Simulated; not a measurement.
# Te4CdAl2, a composed functional: a self-consistent calculation at fixed positions

Program: an electronic-structure code (development build), plane waves with its own PAW datasets. The cell is strained, with displaced atoms. It was generated, and needn't be a real material.

## Input

Lengths are in Å, energies in eV and positions fractional. Keys for the starting density, mixing and convergence are left out.

```yaml
crystal:
  lattice:
    - [-0.004244, 6.173994, -0.030972]
    - [6.225381, -0.004244, -0.009079]
    - [3.11979, 3.116331, -6.324112]
  atoms:
    - { symbol: Te, position: [0.370368, 0.379509, 0.749187] }
    - { symbol: Te, position: [0.628949, 0.130403, 0.239858] }
    - { symbol: Te, position: [0.885763, 0.875241, 0.715131] }
    - { symbol: Te, position: [0.125739, 0.609884, 0.267406] }
    - { symbol: Cd, position: [0.990915, 0.986047, 0.001027] }
    - { symbol: Al, position: [0.750213, 0.248832, 0.520065] }
    - { symbol: Al, position: [0.477736, 0.48897, 0.026292] }
kpoints:
  mp_grid: { grid: [2, 2, 2], shift: [0, 0, 0] }
magnetization:
  spin_polarized: false
scf:
  occupations: { method: gaussian, width: 0.1897 }
hamiltonian:
  pseudopotentials: { kind: paw }
  xc:
    exchange: pbe
    correlation: pbe
    exx: { coeff: 0.293, omega: 0.163 }
basis:
  ecutwfc: 420
```

## Result

The hybrid ran on the mesh above. Its free energy and density were then corrected to a 3×3×3 mesh, by adding the change that a PBE run showed between the two meshes.

- Free energy: -37278.8462 eV per cell, -5325.5495 eV per atom (its zero depends on the PAW datasets)
- Valence electrons: 90
- k-points at the start of the run: 8
- Spin: not polarised

Electrons near each atom are the smooth valence density's integral over a sphere (radii in Å: Te 1.40, Cd 1.40, Al 1.40). The spheres may overlap, only waves up to 11 Å⁻¹ are summed, and the values aren't ionic charges.

| Atom | Electrons |
|---|---|
| Te 1 | 14.16 |
| Te 2 | 14.18 |
| Te 3 | 14.16 |
| Te 4 | 14.21 |
| Cd 5 | 18.76 |
| Al 6 | 1.96 |
| Al 7 | 1.91 |

Long-wave Fourier components of the smooth valence density, as the integral over the cell of the density times exp(-iG·r), in electrons:

| h k l | d, Å | Re | Im |
|---|---|---|---|
| 0 0 1 | 6.304 | 14.2 | -0.39 |
| 0 1 1 | 5.588 | 14.2 | 0.32 |
| 0 1 0 | 5.575 | 14.3 | -1.32 |
| 1 0 1 | 5.567 | 13.1 | -0.43 |
| 1 0 0 | 5.523 | 16.8 | 1.68 |
| 1 -1 0 | 4.387 | 16.1 | 0.60 |
| 1 1 1 | 4.381 | 16.1 | 0.40 |
| 1 1 2 | 3.613 | 19.9 | -41.0 |
| 1 -1 1 | 3.609 | 15.7 | 42.3 |
| 1 -1 -1 | 3.592 | 13.6 | -43.0 |
| 1 1 0 | 3.582 | 16.8 | 45.5 |
| 1 0 2 | 3.490 | 19.7 | 1.74 |
| 0 1 2 | 3.488 | 16.1 | -3.48 |
| 0 1 -1 | 3.478 | 14.6 | -1.60 |

This state isn't known to be the ground state.
